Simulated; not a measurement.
# H2BiCuO8, r2SCAN: a self-consistent calculation at fixed positions

Program: an electronic-structure code (development build), plane waves with its own PAW datasets. The cell is a known structure type with other elements put in, then strained and with its atoms displaced. It was generated, and needn't be a real material.

## Input

Lengths are in Å, energies in eV and positions fractional. Keys for the starting density, mixing and convergence are left out.

```yaml
crystal:
  lattice:
    - [5.995416, -0.014773, 0.020315]
    - [-2.09502, 5.499119, -0.019221]
    - [-0.140083, -2.02942, 4.452637]
  atoms:
    - { symbol: H, position: [0.067267, 0.615527, 0.41203] }
    - { symbol: H, position: [0.363369, 0.545842, 0.863733] }
    - { symbol: Bi, position: [0.710556, 0.094747, 0.640296] }
    - { symbol: Cu, position: [0.181693, 0.06549, 0.151726] }
    - { symbol: O, position: [0.165513, 0.819262, 0.190751] }
    - { symbol: O, position: [0.906847, 0.823744, 0.664287] }
    - { symbol: O, position: [0.808746, 0.375379, 0.123549] }
    - { symbol: O, position: [0.19956, 0.392043, 0.113555] }
    - { symbol: O, position: [0.514683, 0.376145, 0.636403] }
    - { symbol: O, position: [0.633374, 0.802773, 0.069337] }
    - { symbol: O, position: [0.050209, 0.418151, 0.659243] }
    - { symbol: O, position: [0.401046, 0.772505, 0.658705] }
kpoints:
  mp_grid: { grid: [4, 4, 4], shift: [0.5, 0.5, 0.5] }
magnetization:
  spin_polarized: false
scf:
  occupations: { method: fermi_dirac, width: 0.0355 }
  lower_state_search: "off"
hamiltonian:
  pseudopotentials: { kind: paw }
  xc: r2scan
basis:
  ecutwfc: 500
```

## Result

- Free energy: -23588.9859 eV per cell, -1965.7488 eV per atom (its zero depends on the PAW datasets)
- Energy extrapolated to zero smearing: -23588.9533 eV per cell
- Valence electrons: 84
- k-points at the start of the run: 32
- Spin: not polarised

Electrons near each atom are the smooth valence density's integral over a sphere (radii in Å: H 0.66, Bi 1.40, Cu 1.40, O 0.95). The spheres may overlap, only waves up to 11 Å⁻¹ are summed, and the values aren't ionic charges.

| Atom | Electrons |
|---|---|
| H 1 | 0.30 |
| H 2 | 0.34 |
| Bi 3 | 12.61 |
| Cu 4 | 19.64 |
| O 5 | 5.70 |
| O 6 | 5.29 |
| O 7 | 5.32 |
| O 8 | 5.29 |
| O 9 | 5.30 |
| O 10 | 5.23 |
| O 11 | 5.35 |
| O 12 | 5.34 |

Long-wave Fourier components of the smooth valence density, as its integral over the cell times exp(-iG·r), in electrons:

| h k l | d, Å | Re | Im |
|---|---|---|---|
| 1 0 0 | 5.500 | 7.09 | -7.09 |
| 0 1 0 | 4.994 | 14.1 | -5.79 |
| 1 -1 0 | 4.756 | 1.24 | 0.64 |
| 0 0 1 | 4.449 | 5.10 | -1.90 |
| 0 1 -1 | 4.339 | 5.43 | 6.66 |
| 1 0 -1 | 3.824 | 25.5 | -1.59 |
| 1 -1 1 | 3.716 | -4.80 | -15.6 |
| 1 0 1 | 3.181 | -12.6 | -20.3 |
| 1 1 -1 | 3.164 | 15.8 | -18.7 |
| 1 1 0 | 3.129 | 2.26 | -6.99 |
| 2 -1 0 | 2.956 | -7.67 | -19.0 |
| 1 -1 -1 | 2.923 | 22.0 | 4.47 |
| 1 -2 1 | 2.814 | 7.46 | -18.6 |
| 0 1 1 | 2.793 | 0.97 | -8.06 |

This state isn't known to be the ground state.
